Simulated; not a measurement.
# Nb4Ni2S8Se, a composed functional: a self-consistent calculation at fixed positions

Program: an electronic-structure code (development build), plane waves with its own PAW datasets. The cell is a crystal's, with a point defect. It was generated, and needn't be a real material.

## Input

Lengths are in Å, energies in eV and positions fractional. Keys for the starting density, mixing and convergence are left out.

```yaml
crystal:
  lattice:
    - [0.210594, 5.339062, 5.203446]
    - [5.392823, 0.111576, 5.302464]
    - [5.162344, 5.207601, 0.342056]
  atoms:
    - { symbol: Nb, position: [0.624199, 0.607119, 0.611486], spin: 1.0 }
    - { symbol: Nb, position: [0.113732, 0.670599, 0.63263], spin: 1.0 }
    - { symbol: Nb, position: [0.621432, 0.616289, 0.125685], spin: 1.0 }
    - { symbol: Nb, position: [0.625453, 0.101709, 0.650237], spin: 1.0 }
    - { symbol: Ni, position: [0.98343, 0.001081, 0.983969], spin: 2.0 }
    - { symbol: Ni, position: [0.289982, 0.205586, 0.219761], spin: 2.0 }
    - { symbol: S, position: [0.373334, 0.374361, 0.390882] }
    - { symbol: S, position: [0.405798, 0.835854, 0.867376] }
    - { symbol: S, position: [0.347909, 0.386989, 0.846427] }
    - { symbol: S, position: [0.852255, 0.471064, 0.861783] }
    - { symbol: S, position: [0.86243, 0.380639, 0.371425] }
    - { symbol: S, position: [0.870668, 0.856022, 0.872782] }
    - { symbol: S, position: [0.396545, 0.852782, 0.371605] }
    - { symbol: S, position: [0.886812, 0.876247, 0.358772] }
    - { symbol: Se, position: [0.990933, 0.634881, 0.23942] }
kpoints:
  mp_grid: { grid: [3, 3, 3], shift: [0.5, 0.0, 0.5] }
magnetization:
  spin_polarized: true
scf:
  occupations: { method: fermi_dirac, width: 0.0141 }
hamiltonian:
  pseudopotentials: { kind: paw }
  xc: { exchange: r2scan, correlation: pbesol }
basis:
  ecutwfc: 500
```

## Result

- Free energy: -42740.5702 eV per cell, -2849.3713 eV per atom (its zero depends on the PAW datasets)
- Energy extrapolated to zero smearing: -42740.5678 eV per cell
- Valence electrons: 152
- k-points at the start of the run: 14
- Spin: collinear
- Total spin moment of the cell: about 1.3 μB

Electrons near each atom are the smooth valence density's integral over a sphere (radii in Å: Nb 1.40, Ni 1.38, S 1.32, Se 1.40). The spheres may overlap, only waves up to 11 Å⁻¹ are summed, and the values aren't ionic charges. The spin moments are the program's own, from other spheres that don't overlap.

| Atom | Electrons | Spin moment, μB |
|---|---|---|
| Nb 1 | 11.43 | 0.46 |
| Nb 2 | 11.67 | 0.08 |
| Nb 3 | 11.66 | 0.04 |
| Nb 4 | 11.21 | 0.46 |
| Ni 5 | 17.69 | -0.20 |
| Ni 6 | 17.68 | -0.18 |
| S 7 | 5.41 | 0.00 |
| S 8 | 5.56 | -0.01 |
| S 9 | 5.68 | -0.01 |
| S 10 | 5.83 | 0.00 |
| S 11 | 5.84 | 0.00 |
| S 12 | 5.86 | 0.00 |
| S 13 | 5.77 | 0.00 |
| S 14 | 5.84 | -0.01 |
| Se 15 | 15.80 | -0.03 |

Long-wave Fourier components of the smooth valence density, as its integral over the cell times exp(-iG·r), in electrons:

| h k l | d, Å | Re | Im |
|---|---|---|---|
| 1 1 1 | 6.210 | 0.89 | 15.2 |
| 0 1 0 | 6.034 | -4.73 | 16.0 |
| 1 0 0 | 5.876 | 10.7 | 2.99 |
| 0 0 1 | 5.678 | 5.63 | -12.1 |
| 1 0 1 | 5.213 | 1.49 | -8.89 |
| 0 1 1 | 5.158 | 7.47 | 5.15 |
| 1 1 0 | 5.064 | -9.38 | 11.0 |
| 1 2 1 | 3.780 | 16.1 | 6.84 |
| 2 1 1 | 3.722 | 36.3 | 13.5 |
| 1 -1 0 | 3.679 | 21.9 | -18.2 |
| 1 1 2 | 3.654 | 37.3 | -6.05 |
| 0 1 -1 | 3.549 | 20.7 | -7.89 |
| 1 0 -1 | 3.467 | 27.6 | 6.33 |
| 2 1 2 | 3.195 | 34.9 | -22.7 |

This state isn't known to be the ground state.
